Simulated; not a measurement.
# AlPd2Mn, r2SCAN: a self-consistent calculation at fixed positions

Program: an electronic-structure code (development build), plane waves with its own PAW datasets. The cell is a known structure type with other elements put in, at an estimated volume. It was generated, and needn't be a real material.

## Input

Lengths are in Å, energies in eV and positions fractional. Keys for the starting density, mixing and convergence are left out.

```yaml
crystal:
  lattice:
    - [0.0, 3.03385, 3.03385]
    - [3.03385, 0.0, 3.03385]
    - [3.03385, 3.03385, 0.0]
  atoms:
    - { symbol: Al, position: [0.0, 0.0, 0.0] }
    - { symbol: Pd, position: [0.25, 0.25, 0.25] }
    - { symbol: Pd, position: [0.75, 0.75, 0.75] }
    - { symbol: Mn, position: [0.5, 0.5, 0.5] }
kpoints:
  mp_grid: { grid: [5, 5, 5], shift: [0.0, 0.0, 0.0] }
magnetization:
  spin_polarized: false
scf:
  occupations: { method: fermi_dirac }
  lower_state_search: "off"
hamiltonian:
  pseudopotentials: { kind: paw }
  xc: r2scan
basis:
  ecutwfc: 500
```

## Result

- Free energy: -18415.9669 eV per cell, -4603.9917 eV per atom (its zero depends on the PAW datasets)
- Energy extrapolated to zero smearing: -18415.8394 eV per cell
- Valence electrons: 54
- k-points at the start of the run: 10
- Spin: not polarised

Electrons near each atom are the smooth valence density's integral over a sphere (radii in Å: Al 1.40, Pd 1.40, Mn 1.40). The spheres may overlap, only waves up to 11 Å⁻¹ are summed, and the values aren't ionic charges.

| Atom | Electrons |
|---|---|
| Al 1 | 2.30 |
| Pd 2 | 17.55 |
| Pd 3 | 17.55 |
| Mn 4 | 14.52 |

Long-wave Fourier components of the smooth valence density, as its integral over the cell times exp(-iG·r), in electrons:

| h k l | d, Å | Re | Im |
|---|---|---|---|
| 0 0 1 | 3.503 | -10.5 | 0.00 |
| 0 1 0 | 3.503 | -10.5 | 0.00 |
| 1 0 0 | 3.503 | -10.5 | 0.00 |
| 1 1 1 | 3.503 | -10.5 | 0.00 |
| 0 1 1 | 3.034 | -12.5 | 0.00 |
| 1 0 1 | 3.034 | -12.5 | 0.00 |
| 1 1 0 | 3.034 | -12.5 | 0.00 |
| 0 1 -1 | 2.145 | 24.2 | 0.00 |
| 1 0 -1 | 2.145 | 24.2 | 0.00 |
| 1 1 2 | 2.145 | 24.2 | 0.00 |
| 1 2 1 | 2.145 | 24.2 | 0.00 |
| 1 -1 0 | 2.145 | 24.2 | 0.00 |
| 2 1 1 | 2.145 | 24.2 | 0.00 |
| 0 1 2 | 1.829 | -6.97 | 0.00 |

This state isn't known to be the ground state.
